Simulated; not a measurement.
# Ba3Co2O8, a composed functional: a self-consistent calculation at fixed positions

Program: an electronic-structure code (development build), plane waves with its own PAW datasets. The cell is a known structure type with other elements put in, at an estimated volume. It was generated, and needn't be a real material.

## Input

Lengths are in Å, energies in eV and positions fractional. Keys for the starting density, mixing and convergence are left out.

```yaml
crystal:
  lattice:
    - [5.73990156, 0.0, 0.0]
    - [-2.86995028, 4.97090478, 0.0]
    - [-2.86995028, 1.65696859, 7.12310251]
  atoms:
    - { symbol: Ba, position: [0.0, 0.0, 0.0] }
    - { symbol: Ba, position: [0.20592, 0.79408, 0.61776] }
    - { symbol: Ba, position: [0.79408, 0.20592, 0.38224] }
    - { symbol: Co, position: [0.40704, 0.59296, 0.22112] }
    - { symbol: Co, position: [0.59296, 0.40704, 0.77888] }
    - { symbol: O, position: [0.72703, 0.27297, 0.69613] }
    - { symbol: O, position: [0.72703, 0.75793, 0.69613] }
    - { symbol: O, position: [0.24207, 0.27297, 0.69613] }
    - { symbol: O, position: [0.27297, 0.72703, 0.30387] }
    - { symbol: O, position: [0.75793, 0.72703, 0.30387] }
    - { symbol: O, position: [0.27297, 0.24207, 0.30387] }
    - { symbol: O, position: [0.32872, 0.67128, 0.98616] }
    - { symbol: O, position: [0.67128, 0.32872, 0.01384] }
kpoints:
  mp_grid: { grid: [4, 4, 3], shift: [0.0, 0.0, 0.0] }
magnetization:
  spin_polarized: false
scf:
  occupations: { method: fermi_dirac, width: 0.1492 }
  lower_state_search: "off"
hamiltonian:
  pseudopotentials: { kind: paw }
  xc: { exchange: { b88: 0.44, rpw86: 0.56 }, correlation: pbe }
basis:
  ecutwfc: 420
```

## Result

- Free energy: -32835.8089 eV per cell, -2525.8315 eV per atom (its zero depends on the PAW datasets)
- Energy extrapolated to zero smearing: -32835.6269 eV per cell
- Valence electrons: 112
- k-points at the start of the run: 17
- Spin: not polarised

Electrons near each atom are the smooth valence density's integral over a sphere (radii in Å: Ba 1.40, Co 1.39, O 0.95). The spheres may overlap, only waves up to 11 Å⁻¹ are summed, and the values aren't ionic charges.

| Atom | Electrons |
|---|---|
| Ba 1 | 7.38 |
| Ba 2 | 7.37 |
| Ba 3 | 7.37 |
| Co 4 | 19.01 |
| Co 5 | 19.01 |
| O 6 | 5.64 |
| O 7 | 5.64 |
| O 8 | 5.64 |
| O 9 | 5.64 |
| O 10 | 5.64 |
| O 11 | 5.64 |
| O 12 | 5.63 |
| O 13 | 5.63 |

Long-wave Fourier components of the smooth valence density, as its integral over the cell times exp(-iG·r), in electrons:

| h k l | d, Å | Re | Im |
|---|---|---|---|
| 0 0 1 | 7.123 | 1.91 | 0.00 |
| 0 1 0 | 4.842 | -22.5 | 0.00 |
| 1 0 0 | 4.842 | -22.5 | 0.00 |
| 1 -1 -1 | 4.842 | -22.5 | 0.00 |
| 0 1 1 | 4.507 | 12.1 | 0.00 |
| 1 0 -1 | 4.507 | 12.1 | 0.00 |
| 1 -1 0 | 4.507 | 12.1 | 0.00 |
| 0 1 -1 | 3.639 | -22.1 | 0.00 |
| 1 0 1 | 3.639 | -22.1 | 0.00 |
| 1 -1 -2 | 3.639 | -22.1 | 0.00 |
| 0 0 2 | 3.562 | -32.9 | 0.00 |
| 0 1 2 | 3.241 | 26.7 | 0.00 |
| 1 0 -2 | 3.241 | 26.7 | 0.00 |
| 1 -1 1 | 3.241 | 26.7 | 0.00 |

This state isn't known to be the ground state.
